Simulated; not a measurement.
# H2BaGa2, BLYP: a self-consistent calculation at fixed positions

Program: an electronic-structure code (development build), plane waves with its own PAW datasets. The cell is strained, with displaced atoms. It was generated, and needn't be a real material.

## Input

Lengths are in Å, energies in eV and positions fractional. Keys for the starting density, mixing and convergence are left out.

```yaml
crystal:
  lattice:
    - [2.31453, 3.926045, 0.001901]
    - [-2.236971, 3.881267, 0.048248]
    - [-0.050138, 0.031322, 4.931216]
  atoms:
    - { symbol: H, position: [0.335332, 0.338153, 0.120612] }
    - { symbol: H, position: [0.662559, 0.673978, 0.87934] }
    - { symbol: Ba, position: [0.006487, 0.986789, 0.004124] }
    - { symbol: Ga, position: [0.341283, 0.326071, 0.466244] }
    - { symbol: Ga, position: [0.658115, 0.674864, 0.536651] }
kpoints:
  mp_grid: { grid: [5, 5, 4], shift: [0.5, 0.5, 0.0] }
magnetization:
  spin_polarized: false
scf:
  occupations: { method: fermi_dirac }
  lower_state_search: "off"
hamiltonian:
  pseudopotentials: { kind: paw }
  xc: blyp
basis:
  ecutwfc: 420
```

## Result

- Free energy: -13587.9730 eV per cell, -2717.5946 eV per atom (its zero depends on the PAW datasets)
- Energy extrapolated to zero smearing: -13587.9684 eV per cell
- Valence electrons: 38
- k-points at the start of the run: 51
- Spin: not polarised

Electrons near each atom are the smooth valence density's integral over a sphere (radii in Å: H 0.66, Ba 1.40, Ga 1.40). The spheres may overlap, only waves up to 11 Å⁻¹ are summed, and the values aren't ionic charges.

| Atom | Electrons |
|---|---|
| H 1 | 0.70 |
| H 2 | 0.70 |
| Ba 3 | 7.37 |
| Ga 4 | 12.16 |
| Ga 5 | 12.17 |

Long-wave Fourier components of the smooth valence density, as its integral over the cell times exp(-iG·r), in electrons:

| h k l | d, Å | Re | Im |
|---|---|---|---|
| 0 0 1 | 4.930 | -14.2 | 0.03 |
| 1 0 0 | 3.966 | -7.06 | -0.24 |
| 1 1 0 | 3.903 | -6.06 | 0.25 |
| 0 1 0 | 3.897 | -5.27 | 0.48 |
| 1 0 -1 | 3.107 | 17.2 | 0.09 |
| 0 1 1 | 3.094 | 6.84 | 0.20 |
| 1 1 1 | 3.080 | 16.4 | -0.08 |
| 1 0 1 | 3.073 | 8.53 | -0.29 |
| 1 1 -1 | 3.041 | 7.49 | 0.33 |
| 0 1 -1 | 3.022 | 15.5 | 0.43 |
| 0 0 2 | 2.465 | 17.0 | -0.38 |
| 2 1 0 | 2.278 | 18.1 | -0.01 |
| 1 -1 0 | 2.275 | 17.9 | -0.08 |
| 1 2 0 | 2.240 | 17.7 | 0.06 |

This state isn't known to be the ground state.
